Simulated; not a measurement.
# Fe2Si4Er4, PBE: a self-consistent calculation at fixed positions

Program: an electronic-structure code (development build), plane waves with its own PAW datasets. The cell is strained, with displaced atoms. It was generated, and needn't be a real material.

## Input

Lengths are in Å, energies in eV and positions fractional. Keys for the starting density, mixing and convergence are left out.

```yaml
crystal:
  lattice:
    - [-0.016972, 4.194391, 0.066583]
    - [5.333927, -2.118621, -0.041665]
    - [-0.487287, 1.958983, -8.82946]
  atoms:
    - { symbol: Fe, position: [0.276579, 0.922887, 0.349029] }
    - { symbol: Fe, position: [0.778965, 0.078192, 0.598682] }
    - { symbol: Si, position: [0.370699, 0.242071, 0.559894] }
    - { symbol: Si, position: [0.672536, 0.71227, 0.433422] }
    - { symbol: Si, position: [0.472565, 0.873104, 0.87912] }
    - { symbol: Si, position: [0.436208, 0.106098, 0.114681] }
    - { symbol: Er, position: [0.02876, 0.718536, 0.693321] }
    - { symbol: Er, position: [0.951535, 0.32289, 0.331307] }
    - { symbol: Er, position: [0.201226, 0.254266, 0.898503] }
    - { symbol: Er, position: [0.775801, 0.672838, 0.109422] }
kpoints:
  mp_grid: { grid: [5, 4, 2], shift: [0.5, 0.0, 0.0] }
magnetization:
  spin_polarized: false
scf:
  occupations: { method: fermi_dirac }
  lower_state_search: "off"
hamiltonian:
  pseudopotentials: { kind: paw }
  xc: pbe
basis:
  ecutwfc: 420
```

## Result

- Free energy: -59852.8802 eV per cell, -5985.2880 eV per atom (its zero depends on the PAW datasets)
- Energy extrapolated to zero smearing: -59851.7392 eV per cell
- Valence electrons: 136
- k-points at the start of the run: 22
- Spin: not polarised

Electrons near each atom are the smooth valence density's integral over a sphere (radii in Å: Fe 1.40, Si 1.40, Er 1.40). The spheres may overlap, only waves up to 11 Å⁻¹ are summed, and the values aren't ionic charges.

| Atom | Electrons |
|---|---|
| Fe 1 | 15.76 |
| Fe 2 | 15.88 |
| Si 3 | 3.55 |
| Si 4 | 3.44 |
| Si 5 | 3.48 |
| Si 6 | 3.53 |
| Er 7 | 20.08 |
| Er 8 | 20.09 |
| Er 9 | 20.07 |
| Er 10 | 20.02 |

Long-wave Fourier components of the smooth valence density, as its integral over the cell times exp(-iG·r), in electrons:

| h k l | d, Å | Re | Im |
|---|---|---|---|
| 0 0 1 | 8.860 | -7.42 | -3.07 |
| 0 1 0 | 5.318 | 7.64 | -0.48 |
| 0 1 -1 | 4.669 | -14.5 | -4.67 |
| 0 1 1 | 4.457 | -16.7 | 7.34 |
| 0 0 2 | 4.430 | -10.5 | 3.30 |
| 1 0 0 | 3.837 | 34.5 | 1.73 |
| 1 -1 0 | 3.830 | 0.24 | -7.48 |
| 1 -1 1 | 3.813 | 32.5 | 1.01 |
| 1 0 1 | 3.759 | 1.47 | 0.17 |
| 0 1 -2 | 3.495 | -31.4 | -12.8 |
| 1 0 -1 | 3.322 | -17.2 | -10.3 |
| 0 1 2 | 3.319 | 39.6 | -7.55 |
| 1 -1 -1 | 3.278 | 33.3 | -15.1 |
| 1 -1 2 | 3.247 | 3.38 | 3.74 |

This state isn't known to be the ground state.
